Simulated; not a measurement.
# GdSnIr2As2In2, r2SCAN: a self-consistent calculation at fixed positions

Program: an electronic-structure code (development build), plane waves with its own PAW datasets. The cell is a stack of two films. It was generated, and needn't be a real material.

## Input

Lengths are in Å, energies in eV and positions fractional. Keys for the starting density, mixing and convergence are left out.

```yaml
crystal:
  lattice:
    - [4.491241, -0.004583, 0.005296]
    - [2.241652, 3.889872, 0.000412]
    - [0.01288, -0.006278, 10.938473]
  atoms:
    - { symbol: Gd, position: [0.240702, 0.2653, 0.340507] }
    - { symbol: Sn, position: [0.564263, 0.58979, 0.14741] }
    - { symbol: Ir, position: [0.896646, 0.930181, 0.24902] }
    - { symbol: Ir, position: [0.218674, 0.267781, 0.054078] }
    - { symbol: As, position: [0.611878, 0.072901, 0.598649] }
    - { symbol: As, position: [0.944672, 0.414839, 0.884657] }
    - { symbol: In, position: [0.271904, 0.744883, 0.52965] }
    - { symbol: In, position: [0.614002, 0.067365, 0.814851] }
kpoints:
  mp_grid: { grid: [5, 5, 2], shift: [0.5, 0.5, 0.5] }
magnetization:
  spin_polarized: false
scf:
  occupations: { method: fermi_dirac }
  lower_state_search: standard
hamiltonian:
  pseudopotentials: { kind: paw }
  xc: r2scan
basis:
  ecutwfc: 500
```

## Result

- Free energy: -60227.0593 eV per cell, -7528.3824 eV per atom (its zero depends on the PAW datasets)
- Energy extrapolated to zero smearing: -60226.9577 eV per cell
- Valence electrons: 122
- k-points at the start of the run: 25
- Spin: not polarised

Electrons near each atom are the smooth valence density's integral over a sphere (radii in Å: Gd 1.40, Sn 1.40, Ir 1.40, As 1.40, In 1.40). The spheres may overlap, only waves up to 11 Å⁻¹ are summed, and the values aren't ionic charges.

| Atom | Electrons |
|---|---|
| Gd 1 | 16.03 |
| Sn 2 | 12.30 |
| Ir 3 | 16.01 |
| Ir 4 | 16.15 |
| As 5 | 14.26 |
| As 6 | 14.54 |
| In 7 | 11.51 |
| In 8 | 11.61 |

Long-wave Fourier components of the smooth valence density, as its integral over the cell times exp(-iG·r), in electrons:

| h k l | d, Å | Re | Im |
|---|---|---|---|
| 0 0 1 | 10.938 | 6.10 | -15.2 |
| 0 0 2 | 5.469 | -4.22 | -2.24 |
| 1 0 0 | 3.894 | -2.11 | -4.94 |
| 0 1 0 | 3.892 | 8.84 | -20.0 |
| 1 1 0 | 3.887 | -20.3 | 11.4 |
| 1 0 1 | 3.671 | -4.28 | -2.51 |
| 0 1 -1 | 3.668 | -20.9 | -15.6 |
| 0 1 1 | 3.666 | -14.1 | -7.95 |
| 1 0 -1 | 3.665 | 24.8 | 13.8 |
| 1 1 1 | 3.664 | -16.1 | -21.5 |
| 1 1 -1 | 3.661 | -9.96 | -12.0 |
| 0 0 3 | 3.646 | -9.44 | 18.5 |
| 1 0 2 | 3.176 | -0.16 | 0.96 |
| 0 1 -2 | 3.173 | -25.0 | 4.08 |

This state isn't known to be the ground state.
